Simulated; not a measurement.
# SnNbRh, HSE06: a self-consistent calculation at fixed positions

Program: an electronic-structure code (development build), plane waves with its own PAW datasets. The cell is strained, with displaced atoms. It was generated, and needn't be a real material.

## Input

Lengths are in Å, energies in eV and positions fractional. Keys for the starting density, mixing and convergence are left out.

```yaml
crystal:
  lattice:
    - [0.062414, 3.162601, 3.043178]
    - [3.11664, 0.100949, 3.004643]
    - [3.108404, 3.11583, 0.109185]
  atoms:
    - { symbol: Sn, position: [0.264585, 0.234955, 0.253078] }
    - { symbol: Nb, position: [0.010344, 0.016133, 0.968203], spin: 1.0 }
    - { symbol: Rh, position: [0.518476, 0.496042, 0.481495], spin: 1.0 }
kpoints:
  mp_grid: { grid: [3, 3, 3], shift: [0, 0, 0] }
magnetization:
  spin_polarized: true
scf:
  occupations: { method: fermi_dirac }
hamiltonian:
  pseudopotentials: { kind: paw }
  xc: hse06
basis:
  ecutwfc: 420
```

## Result

The hybrid ran on the mesh above. Its free energy and density were then corrected to a 5×5×5 mesh, by adding the change that a PBE run showed between the two meshes.

- Free energy: -16986.1260 eV per cell, -5662.0420 eV per atom (its zero depends on the PAW datasets)
- Valence electrons: 44
- k-points at the start of the run: 14
- Spin: collinear
- Total spin moment of the cell: about 0.2 μB

Electrons near each atom are the smooth valence density's integral over a sphere (radii in Å: Sn 1.40, Nb 1.40, Rh 1.40). The spheres may overlap, only waves up to 11 Å⁻¹ are summed, and the values aren't ionic charges. The spin moments are the program's own, from other spheres that don't overlap.

| Atom | Electrons | Spin moment, μB |
|---|---|---|
| Sn 1 | 12.95 | 0.00 |
| Nb 2 | 11.33 | 0.16 |
| Rh 3 | 16.43 | 0.00 |

Long-wave Fourier components of the smooth valence density, as the integral over the cell of the density times exp(-iG·r), in electrons:

| h k l | d, Å | Re | Im |
|---|---|---|---|
| 1 1 1 | 3.621 | -4.11 | 9.39 |
| 1 0 0 | 3.525 | -5.04 | -8.29 |
| 0 1 0 | 3.465 | -3.40 | -10.2 |
| 0 0 1 | 3.450 | -4.53 | -8.91 |
| 1 0 1 | 3.086 | 9.47 | 1.88 |
| 0 1 1 | 3.080 | 9.35 | 1.61 |
| 1 1 0 | 2.966 | 8.96 | -2.09 |
| 1 1 2 | 2.198 | 17.7 | 1.85 |
| 2 1 1 | 2.192 | 17.8 | -1.47 |
| 1 -1 0 | 2.162 | 17.3 | -1.95 |
| 1 2 1 | 2.161 | 17.5 | 0.51 |
| 1 0 -1 | 2.113 | 16.5 | -3.11 |
| 0 1 -1 | 2.088 | 16.3 | -1.20 |
| 2 1 2 | 1.892 | -3.40 | -4.32 |

This state isn't known to be the ground state. The atoms' spin moments are those before the correction to the finer mesh.
